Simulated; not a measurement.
# Na6P2S8As, r2SCAN: a self-consistent calculation at fixed positions

Program: an electronic-structure code (development build), plane waves with its own PAW datasets. The cell is a crystal's, with a point defect. It was generated, and needn't be a real material.

## Input

Lengths are in Å, energies in eV and positions fractional. Keys for the starting density, mixing and convergence are left out.

```yaml
crystal:
  lattice:
    - [7.196294, 0.076948, 0.048586]
    - [0.076948, 7.139821, -0.010406]
    - [0.049455, -0.010592, 7.351419]
  atoms:
    - { symbol: Na, position: [0.986715, 0.487223, 0.431533] }
    - { symbol: Na, position: [0.493768, 0.99086, 0.558248] }
    - { symbol: Na, position: [0.488121, 0.009464, 0.071439] }
    - { symbol: Na, position: [0.015806, 0.488668, 0.912042] }
    - { symbol: Na, position: [0.001227, 0.987579, 0.997481] }
    - { symbol: Na, position: [0.503034, 0.49441, 0.505219] }
    - { symbol: P, position: [0.996846, 0.999454, 0.504807] }
    - { symbol: P, position: [0.509287, 0.520944, 0.98985] }
    - { symbol: S, position: [0.317602, 0.340974, 0.181341] }
    - { symbol: S, position: [0.362248, 0.67479, 0.832736] }
    - { symbol: S, position: [0.687025, 0.662655, 0.163957] }
    - { symbol: S, position: [0.632195, 0.323671, 0.837169] }
    - { symbol: S, position: [0.822583, 0.15416, 0.333487] }
    - { symbol: S, position: [0.86705, 0.814394, 0.658051] }
    - { symbol: S, position: [0.191253, 0.842143, 0.328049] }
    - { symbol: S, position: [0.1673, 0.179624, 0.643419] }
    - { symbol: As, position: [0.869821, 0.168489, 0.677941] }
kpoints:
  mp_grid: { grid: [3, 3, 3], shift: [0.5, 0.0, 0.5] }
magnetization:
  spin_polarized: false
scf:
  occupations: { method: fermi_dirac, width: 0.0291 }
  lower_state_search: "off"
hamiltonian:
  pseudopotentials: { kind: paw }
  xc: r2scan
total_charge: 1
basis:
  ecutwfc: 500
```

## Result

- Free energy: -22574.0412 eV per cell, -1327.8848 eV per atom (its zero depends on the PAW datasets)
- Energy extrapolated to zero smearing: -22574.0411 eV per cell
- Valence electrons: 126
- k-points at the start of the run: 14
- Spin: not polarised

Electrons near each atom are the smooth valence density's integral over a sphere (radii in Å: Na 1.40, P 1.39, S 1.32, As 1.40). The spheres may overlap, only waves up to 11 Å⁻¹ are summed, and the values aren't ionic charges.

| Atom | Electrons |
|---|---|
| Na 1 | 8.22 |
| Na 2 | 8.19 |
| Na 3 | 8.20 |
| Na 4 | 8.16 |
| Na 5 | 8.18 |
| Na 6 | 8.18 |
| P 7 | 6.22 |
| P 8 | 5.51 |
| S 9 | 5.20 |
| S 10 | 5.59 |
| S 11 | 5.36 |
| S 12 | 5.64 |
| S 13 | 5.42 |
| S 14 | 5.55 |
| S 15 | 5.31 |
| S 16 | 5.62 |
| As 17 | 14.85 |

Long-wave Fourier components of the smooth valence density, as its integral over the cell times exp(-iG·r), in electrons:

| h k l | d, Å | Re | Im |
|---|---|---|---|
| 0 0 1 | 7.351 | -7.72 | 12.2 |
| 1 0 0 | 7.195 | 8.53 | 8.32 |
| 0 1 0 | 7.139 | 6.54 | -12.1 |
| 1 0 1 | 5.177 | -12.9 | 3.56 |
| 0 1 -1 | 5.129 | -11.9 | 2.73 |
| 1 1 0 | 5.123 | 11.8 | -4.29 |
| 0 1 1 | 5.113 | 6.43 | 9.23 |
| 1 0 -1 | 5.107 | 3.12 | -12.8 |
| 1 -1 0 | 5.014 | -3.05 | 10.8 |
| 1 1 1 | 4.218 | -2.90 | 14.4 |
| 1 1 -1 | 4.188 | -6.06 | -8.58 |
| 1 -1 1 | 4.165 | -8.34 | -7.13 |
| 1 -1 -1 | 4.120 | 12.5 | -2.66 |
| 0 0 2 | 3.675 | 16.3 | -7.71 |

This state isn't known to be the ground state.
